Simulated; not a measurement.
# Y3Ag3Mg3, r2SCAN: a self-consistent calculation at fixed positions

Program: an electronic-structure code (development build), plane waves with its own PAW datasets. The cell is a known structure type with other elements put in, at an estimated volume, with no exact symmetry. It was generated, and needn't be a real material.

## Input

Lengths are in Å, energies in eV and positions fractional. Keys for the starting density, mixing and convergence are left out.

```yaml
crystal:
  lattice:
    - [3.94462789, 6.80544834, -0.04855461]
    - [-3.87594616, 6.76579453, -0.0158662]
    - [-0.01765631, -0.02008953, 4.23928786]
  atoms:
    - { symbol: "Y", position: [0.586184, 0.413738, 0.543906] }
    - { symbol: "Y", position: [0.428704, 0.991206, 0.463118] }
    - { symbol: "Y", position: [0.985991, 0.57902, 0.466892] }
    - { symbol: Ag, position: [0.331873, 0.321261, 0.87798] }
    - { symbol: Ag, position: [0.688631, 0.667214, 0.029052] }
    - { symbol: Ag, position: [0.01657, 0.99792, 0.470489] }
    - { symbol: Mg, position: [0.214285, 0.770659, 0.977137] }
    - { symbol: Mg, position: [0.759152, 0.014206, 0.050452] }
    - { symbol: Mg, position: [0.029729, 0.226583, 0.004717] }
kpoints:
  mp_grid: { grid: [3, 3, 4], shift: [0.0, 0.5, 0.5] }
magnetization:
  spin_polarized: false
scf:
  occupations: { method: fermi_dirac }
  lower_state_search: "off"
hamiltonian:
  pseudopotentials: { kind: paw }
  xc: r2scan
basis:
  ecutwfc: 500
```

## Result

- Free energy: -40171.8538 eV per cell, -4463.5393 eV per atom (its zero depends on the PAW datasets)
- Energy extrapolated to zero smearing: -40171.7137 eV per cell
- Valence electrons: 120
- k-points at the start of the run: 18
- Spin: not polarised

Electrons near each atom are the smooth valence density's integral over a sphere (radii in Å: Y 1.40, Ag 1.40, Mg 1.40). The spheres may overlap, only waves up to 11 Å⁻¹ are summed, and the values aren't ionic charges.

| Atom | Electrons |
|---|---|
| Y 1 | 8.69 |
| Y 2 | 8.73 |
| Y 3 | 8.74 |
| Ag 4 | 18.17 |
| Ag 5 | 18.16 |
| Ag 6 | 18.20 |
| Mg 7 | 8.93 |
| Mg 8 | 8.94 |
| Mg 9 | 8.96 |

Long-wave Fourier components of the smooth valence density, as its integral over the cell times exp(-iG·r), in electrons:

| h k l | d, Å | Re | Im |
|---|---|---|---|
| 1 0 0 | 6.805 | 6.75 | -0.75 |
| 1 1 0 | 6.785 | -0.62 | -1.00 |
| 0 1 0 | 6.746 | 6.07 | -1.02 |
| 0 0 1 | 4.239 | 14.1 | 2.24 |
| 2 1 0 | 3.933 | 28.3 | -8.19 |
| 1 -1 0 | 3.910 | 30.4 | -4.26 |
| 1 2 0 | 3.899 | 31.0 | 1.57 |
| 1 0 -1 | 3.618 | -22.9 | 11.1 |
| 1 1 -1 | 3.610 | -6.59 | 1.21 |
| 0 1 1 | 3.593 | -0.30 | -7.78 |
| 0 1 -1 | 3.585 | -22.7 | 11.5 |
| 1 1 1 | 3.580 | -23.6 | -2.37 |
| 1 0 1 | 3.579 | 2.80 | -5.07 |
| 2 0 0 | 3.403 | 1.46 | -5.34 |

This state isn't known to be the ground state.
